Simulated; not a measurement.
# Sb4Pr2Ni4, PBE: a self-consistent calculation at fixed positions

Program: an electronic-structure code (development build), plane waves with its own PAW datasets. The cell is disordered. It was generated, and needn't be a real material.

## Input

Lengths are in Å, energies in eV and positions fractional. Keys for the starting density, mixing and convergence are left out.

```yaml
crystal:
  lattice:
    - [6.514888, -0.569841, 0.684096]
    - [-0.530788, 5.93243, 0.305371]
    - [0.482227, -0.629411, 5.228257]
  atoms:
    - { symbol: Sb, position: [0.42522, 0.664298, 0.755487] }
    - { symbol: Sb, position: [0.026141, 0.583266, 0.17664] }
    - { symbol: Sb, position: [0.777904, 0.83187, 0.46606] }
    - { symbol: Sb, position: [0.072961, 0.744025, 0.665472] }
    - { symbol: Pr, position: [0.945168, 0.257588, 0.738959] }
    - { symbol: Pr, position: [0.421075, 0.90949, 0.252758] }
    - { symbol: Ni, position: [0.229248, 0.302353, 0.245643] }
    - { symbol: Ni, position: [0.800948, 0.210001, 0.275392] }
    - { symbol: Ni, position: [0.557311, 0.467044, 0.344084] }
    - { symbol: Ni, position: [0.04867, 0.970475, 0.074911] }
kpoints:
  mp_grid: { grid: [3, 3, 4], shift: [0.5, 0.5, 0.0] }
magnetization:
  spin_polarized: false
scf:
  occupations: { method: fermi_dirac }
  lower_state_search: "off"
hamiltonian:
  pseudopotentials: { kind: paw }
  xc: pbe
basis:
  ecutwfc: 420
```

## Result

- Free energy: -63160.5219 eV per cell, -6316.0522 eV per atom (its zero depends on the PAW datasets)
- Energy extrapolated to zero smearing: -63160.0912 eV per cell
- Valence electrons: 158
- k-points at the start of the run: 19
- Spin: not polarised

Electrons near each atom are the smooth valence density's integral over a sphere (radii in Å: Sb 1.40, Pr 1.40, Ni 1.38). The spheres may overlap, only waves up to 11 Å⁻¹ are summed, and the values aren't ionic charges.

| Atom | Electrons |
|---|---|
| Sb 1 | 13.47 |
| Sb 2 | 13.66 |
| Sb 3 | 13.76 |
| Sb 4 | 13.68 |
| Pr 5 | 10.59 |
| Pr 6 | 10.64 |
| Ni 7 | 17.72 |
| Ni 8 | 17.94 |
| Ni 9 | 17.72 |
| Ni 10 | 18.09 |

Long-wave Fourier components of the smooth valence density, as the integral over the cell of the density times exp(-iG·r), in electrons:

| h k l | d, Å | Re | Im |
|---|---|---|---|
| 1 0 0 | 6.358 | 23.6 | -2.36 |
| 0 1 0 | 5.873 | -4.89 | 4.30 |
| 0 0 1 | 5.173 | -9.82 | -44.0 |
| 1 -1 0 | 4.698 | 11.4 | 9.64 |
| 1 0 1 | 4.458 | 22.9 | -17.5 |
| 1 1 0 | 4.011 | 26.0 | 1.32 |
| 0 1 -1 | 3.967 | 41.6 | -6.41 |
| 1 -1 1 | 3.833 | -10.7 | -13.2 |
| 0 1 1 | 3.801 | -18.5 | -3.70 |
| 1 0 -1 | 3.678 | 12.2 | -19.1 |
| 1 1 1 | 3.323 | 8.32 | -1.16 |
| 1 -1 -1 | 3.206 | 1.93 | 6.60 |
| 2 0 0 | 3.179 | 16.6 | -3.26 |
| 1 1 -1 | 3.036 | 0.33 | -12.3 |

This state isn't known to be the ground state. Spin polarisation was switched off, and a magnetic state may lie much lower.
